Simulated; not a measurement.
# Ni7Y6, a composed functional: a self-consistent calculation at fixed positions

Program: an electronic-structure code (development build), plane waves with its own PAW datasets. The cell is a crystal's, with a point defect. It was generated, and needn't be a real material.

## Input

Lengths are in Å, energies in eV and positions fractional. Keys for the starting density, mixing and convergence are left out.

```yaml
crystal:
  lattice:
    - [6.14513, 3.8586, 1.806964]
    - [-6.016716, 3.553182, 1.968055]
    - [-0.200292, -7.330852, 1.730451]
  atoms:
    - { symbol: Ni, position: [0.439711, 0.753619, 0.920801] }
    - { symbol: Ni, position: [0.909047, 0.430588, 0.756903] }
    - { symbol: Ni, position: [0.787254, 0.949077, 0.452547] }
    - { symbol: Ni, position: [0.556861, 0.230829, 0.084341] }
    - { symbol: Ni, position: [0.05772, 0.557095, 0.237317] }
    - { symbol: Ni, position: [0.229946, 0.075542, 0.553599] }
    - { symbol: Ni, position: [0.008319, 0.999213, 0.006235] }
    - { symbol: "Y", position: [0.266692, 0.395793, 0.013493] }
    - { symbol: "Y", position: [0.020851, 0.259262, 0.402939] }
    - { symbol: "Y", position: [0.394288, 0.011741, 0.286104] }
    - { symbol: "Y", position: [0.730388, 0.612465, 0.989666] }
    - { symbol: "Y", position: [0.983958, 0.738955, 0.600183] }
    - { symbol: "Y", position: [0.597043, 0.975796, 0.724611] }
kpoints:
  mp_grid: { grid: [4, 4, 4], shift: [0.5, 0.5, 0.5] }
magnetization:
  spin_polarized: false
scf:
  occupations: { method: methfessel_paxton, width: 0.1648 }
  lower_state_search: "off"
hamiltonian:
  pseudopotentials: { kind: paw }
  xc:
    exchange: { pbe: { weight: 1.0, kappa: 0.846, mu: 0.1597 } }
    correlation: pbesol
basis:
  ecutwfc: 420
```

## Result

- Free energy: -63662.4307 eV per cell, -4897.1101 eV per atom (its zero depends on the PAW datasets)
- Energy extrapolated to zero smearing: -63662.4291 eV per cell
- Valence electrons: 192
- k-points at the start of the run: 32
- Spin: not polarised

Electrons near each atom are the smooth valence density's integral over a sphere (radii in Å: Ni 1.38, Y 1.40). The spheres may overlap, only waves up to 11 Å⁻¹ are summed, and the values aren't ionic charges.

| Atom | Electrons |
|---|---|
| Ni 1 | 17.61 |
| Ni 2 | 17.59 |
| Ni 3 | 17.69 |
| Ni 4 | 17.55 |
| Ni 5 | 17.61 |
| Ni 6 | 17.71 |
| Ni 7 | 17.66 |
| Y 8 | 9.00 |
| Y 9 | 9.09 |
| Y 10 | 9.06 |
| Y 11 | 9.08 |
| Y 12 | 9.01 |
| Y 13 | 8.99 |

Long-wave Fourier components of the smooth valence density, as its integral over the cell times exp(-iG·r), in electrons:

| h k l | d, Å | Re | Im |
|---|---|---|---|
| 1 0 -1 | 6.431 | -16.4 | 1.80 |
| 0 1 -1 | 6.154 | -16.2 | 3.89 |
| 1 -1 0 | 6.074 | -12.0 | -1.61 |
| 0 1 0 | 4.943 | 20.9 | -2.33 |
| 1 0 0 | 4.890 | 21.7 | 0.92 |
| 0 0 1 | 4.865 | 15.4 | -0.39 |
| 1 1 -1 | 3.954 | -7.86 | -2.38 |
| 1 -1 -1 | 3.886 | 1.38 | -0.81 |
| 1 -1 1 | 3.715 | -6.76 | 0.23 |
| 1 1 -2 | 3.674 | 9.95 | 0.17 |
| 2 -1 -1 | 3.623 | 7.67 | -3.76 |
| 1 -2 1 | 3.474 | 12.9 | -4.34 |
| 2 0 -1 | 3.338 | 56.9 | 1.49 |
| 1 0 -2 | 3.314 | -2.20 | -1.92 |

This state isn't known to be the ground state.
